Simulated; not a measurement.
# CsCdN3O6, a composed functional: a self-consistent calculation at fixed positions

Program: an electronic-structure code (development build), plane waves with its own PAW datasets. The cell is strained, with displaced atoms. It was generated, and needn't be a real material.

## Input

Lengths are in Å, energies in eV and positions fractional. Keys for the starting density, mixing and convergence are left out.

```yaml
crystal:
  lattice:
    - [5.296044, 0.100975, -0.001693]
    - [0.100975, 5.383208, -0.063972]
    - [-0.001693, -0.063972, 5.250794]
  atoms:
    - { symbol: Cs, position: [0.997385, 0.998938, 0.998877] }
    - { symbol: Cd, position: [0.500498, 0.500908, 0.497588] }
    - { symbol: "N", position: [0.989756, 0.508153, 0.501287] }
    - { symbol: "N", position: [0.492552, 0.001036, 0.484002] }
    - { symbol: "N", position: [0.504575, 0.502069, 0.004208] }
    - { symbol: O, position: [0.986085, 0.236998, 0.49456] }
    - { symbol: O, position: [0.990613, 0.753199, 0.503258] }
    - { symbol: O, position: [0.507744, 0.999932, 0.237233] }
    - { symbol: O, position: [0.502922, 0.992269, 0.771121] }
    - { symbol: O, position: [0.235389, 0.505897, 0.987158] }
    - { symbol: O, position: [0.75008, 0.495388, 0.006629] }
kpoints:
  mp_grid: { grid: [4, 4, 4], shift: [0.5, 0.0, 0.5] }
magnetization:
  spin_polarized: false
scf:
  occupations: { method: fermi_dirac }
  lower_state_search: "off"
hamiltonian:
  pseudopotentials: { kind: paw }
  xc: { exchange: r2scan, correlation: pbe }
basis:
  ecutwfc: 500
```

## Result

- Free energy: -18493.9153 eV per cell, -1681.2650 eV per atom (its zero depends on the PAW datasets)
- Energy extrapolated to zero smearing: -18493.7204 eV per cell
- Valence electrons: 80
- k-points at the start of the run: 32
- Spin: not polarised

Electrons near each atom are the smooth valence density's integral over a sphere (radii in Å: Cs 1.40, Cd 1.40, N 1.02, O 0.95). The spheres may overlap, only waves up to 11 Å⁻¹ are summed, and the values aren't ionic charges.

| Atom | Electrons |
|---|---|
| Cs 1 | 6.76 |
| Cd 2 | 18.48 |
| N 3 | 5.21 |
| N 4 | 5.20 |
| N 5 | 5.33 |
| O 6 | 5.53 |
| O 7 | 5.74 |
| O 8 | 5.78 |
| O 9 | 5.48 |
| O 10 | 5.57 |
| O 11 | 5.78 |

Long-wave Fourier components of the smooth valence density, as its integral over the cell times exp(-iG·r), in electrons:

| h k l | d, Å | Re | Im |
|---|---|---|---|
| 0 1 0 | 5.379 | -14.7 | 0.66 |
| 1 0 0 | 5.293 | -14.8 | 1.45 |
| 0 0 1 | 5.250 | -14.2 | -0.55 |
| 1 1 0 | 3.846 | 6.83 | -0.27 |
| 0 1 -1 | 3.803 | 7.41 | 0.12 |
| 1 0 1 | 3.727 | 6.32 | 0.18 |
| 1 0 -1 | 3.727 | 4.85 | -1.30 |
| 0 1 1 | 3.713 | 6.20 | -0.24 |
| 1 -1 0 | 3.704 | 5.71 | -0.02 |
| 1 1 -1 | 3.128 | -2.15 | 0.34 |
| 1 1 1 | 3.078 | -3.13 | 0.10 |
| 1 -1 1 | 3.050 | -3.46 | 0.48 |
| 1 -1 -1 | 3.003 | -2.76 | 0.64 |
| 0 2 0 | 2.690 | 31.0 | -0.68 |

This state isn't known to be the ground state.
